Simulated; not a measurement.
# La2S2O2Ag2, r2SCAN: a self-consistent calculation at fixed positions

Program: an electronic-structure code (development build), plane waves with its own PAW datasets. The cell is a slab in vacuum. It was generated, and needn't be a real material.

## Input

Lengths are in Å, energies in eV and positions fractional. Keys for the starting density, mixing and convergence are left out.

```yaml
crystal:
  lattice:
    - [4.047475, 0.0, 0.0]
    - [-0.179146, 9.081861, 0.0]
    - [0.0, 0.0, 14.453938]
  atoms:
    - { symbol: La, position: [0.242208, 0.140381, 0.069763] }
    - { symbol: La, position: [0.743937, 0.877501, 0.213338] }
    - { symbol: S, position: [0.253291, 0.699012, 0.073913] }
    - { symbol: S, position: [0.75022, 0.320375, 0.213292] }
    - { symbol: O, position: [0.246207, 0.00772, 0.210908] }
    - { symbol: O, position: [0.751833, 0.003715, 0.071168] }
    - { symbol: Ag, position: [0.257736, 0.507968, 0.21045] }
    - { symbol: Ag, position: [0.748079, 0.503495, 0.070101] }
kpoints:
  mp_grid: { grid: [5, 2, 1], shift: [0.0, 0.0, 0.0] }
magnetization:
  spin_polarized: false
scf:
  occupations: { method: fermi_dirac }
  lower_state_search: "off"
hamiltonian:
  pseudopotentials: { kind: paw }
  xc: r2scan
basis:
  ecutwfc: 500
```

## Result

- Free energy: -30693.0873 eV per cell, -3836.6359 eV per atom (its zero depends on the PAW datasets)
- Energy extrapolated to zero smearing: -30693.0828 eV per cell
- Valence electrons: 84
- k-points at the start of the run: 6
- Spin: not polarised

Electrons near each atom are the smooth valence density's integral over a sphere (radii in Å: La 1.40, S 1.32, O 0.95, Ag 1.40). The spheres may overlap, only waves up to 11 Å⁻¹ are summed, and the values aren't ionic charges.

| Atom | Electrons |
|---|---|
| La 1 | 8.16 |
| La 2 | 8.19 |
| S 3 | 5.20 |
| S 4 | 5.20 |
| O 5 | 5.67 |
| O 6 | 5.66 |
| Ag 7 | 18.00 |
| Ag 8 | 17.97 |

Long-wave Fourier components of the smooth valence density, as the integral over the cell of the density times exp(-iG·r), in electrons:

| h k l | d, Å | Re | Im |
|---|---|---|---|
| 0 0 1 | 14.454 | 46.7 | -57.3 |
| 0 1 0 | 9.082 | -15.6 | 0.42 |
| 0 1 1 | 7.690 | -7.90 | 10.1 |
| 0 1 -1 | 7.690 | -10.1 | -11.4 |
| 0 0 2 | 7.227 | -9.67 | -46.9 |
| 0 1 2 | 5.655 | 1.72 | 7.45 |
| 0 1 -2 | 5.655 | 1.63 | -11.5 |
| 0 0 3 | 4.818 | -14.3 | -7.48 |
| 0 2 0 | 4.541 | 35.0 | -2.16 |
| 0 2 1 | 4.332 | 22.3 | -31.5 |
| 0 2 -1 | 4.332 | 16.2 | 17.7 |
| 0 1 3 | 4.256 | 1.50 | 0.55 |
| 0 1 -3 | 4.256 | 4.90 | -3.20 |
| 1 0 0 | 4.047 | -0.74 | 0.02 |

This state isn't known to be the ground state.
